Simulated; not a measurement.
# AgGd, a composed functional: a self-consistent calculation at fixed positions

Program: an electronic-structure code (development build), plane waves with its own PAW datasets. The cell matches entry 1509358 of the Crystallography Open Database, at 0.980 times its volume per atom.

## Input

Lengths are in Å, energies in eV and positions fractional. Keys for the starting density, mixing and convergence are left out.

```yaml
crystal:
  lattice:
    - [3.6357384, 0.0, 0.0]
    - [0.0, 3.6357384, 0.0]
    - [0.0, 0.0, 3.6357384]
  atoms:
    - { symbol: Ag, position: [0.0, 0.0, 0.0] }
    - { symbol: Gd, position: [0.5, 0.5, 0.5], spin: 7.0 }
kpoints:
  mp_grid: { grid: [3, 3, 3], shift: [0, 0, 0] }
magnetization:
  spin_polarized: true
scf:
  occupations: { method: fermi_dirac }
hamiltonian:
  pseudopotentials: { kind: paw }
  xc:
    exchange: hjs_pbesol
    correlation: pbesol
    exx: { coeff: 0.165, omega: 0.25 }
basis:
  ecutwfc: 420
```

## Result

The hybrid ran on the mesh above. Its free energy and density were then corrected to a 5×5×5 mesh, by adding the change that a PBEsol run showed between the two meshes.

- Free energy: -16784.9818 eV per cell, -8392.4909 eV per atom (its zero depends on the PAW datasets)
- Valence electrons: 37
- k-points at the start of the run: 4
- Spin: collinear
- Total spin moment of the cell: about 7.5 μB

Electrons near each atom are the smooth valence density's integral over a sphere (radii in Å: Ag 1.40, Gd 1.40). The spheres may overlap, only waves up to 11 Å⁻¹ are summed, and the values aren't ionic charges. The spin moments are the program's own, from other spheres that don't overlap.

| Atom | Electrons | Spin moment, μB |
|---|---|---|
| Ag 1 | 18.15 | 0.13 |
| Gd 2 | 15.66 | 7.42 |

Long-wave Fourier components of the smooth valence density, as its integral over the cell times exp(-iG·r), in electrons:

| h k l | d, Å | Re | Im |
|---|---|---|---|
| 0 0 1 | 3.636 | 2.31 | 0.00 |
| 0 1 0 | 3.636 | 2.31 | 0.00 |
| 1 0 0 | 3.636 | 2.31 | 0.00 |
| 0 1 1 | 2.571 | 20.0 | 0.00 |
| 0 1 -1 | 2.571 | 20.0 | 0.00 |
| 1 0 1 | 2.571 | 20.0 | 0.00 |
| 1 0 -1 | 2.571 | 20.0 | 0.00 |
| 1 1 0 | 2.571 | 20.0 | 0.00 |
| 1 -1 0 | 2.571 | 20.0 | 0.00 |
| 1 1 1 | 2.099 | 1.77 | 0.00 |
| 1 1 -1 | 2.099 | 1.77 | 0.00 |
| 1 -1 1 | 2.099 | 1.77 | 0.00 |
| 1 -1 -1 | 2.099 | 1.77 | 0.00 |
| 0 0 2 | 1.818 | 12.8 | 0.00 |

This state isn't known to be the ground state.
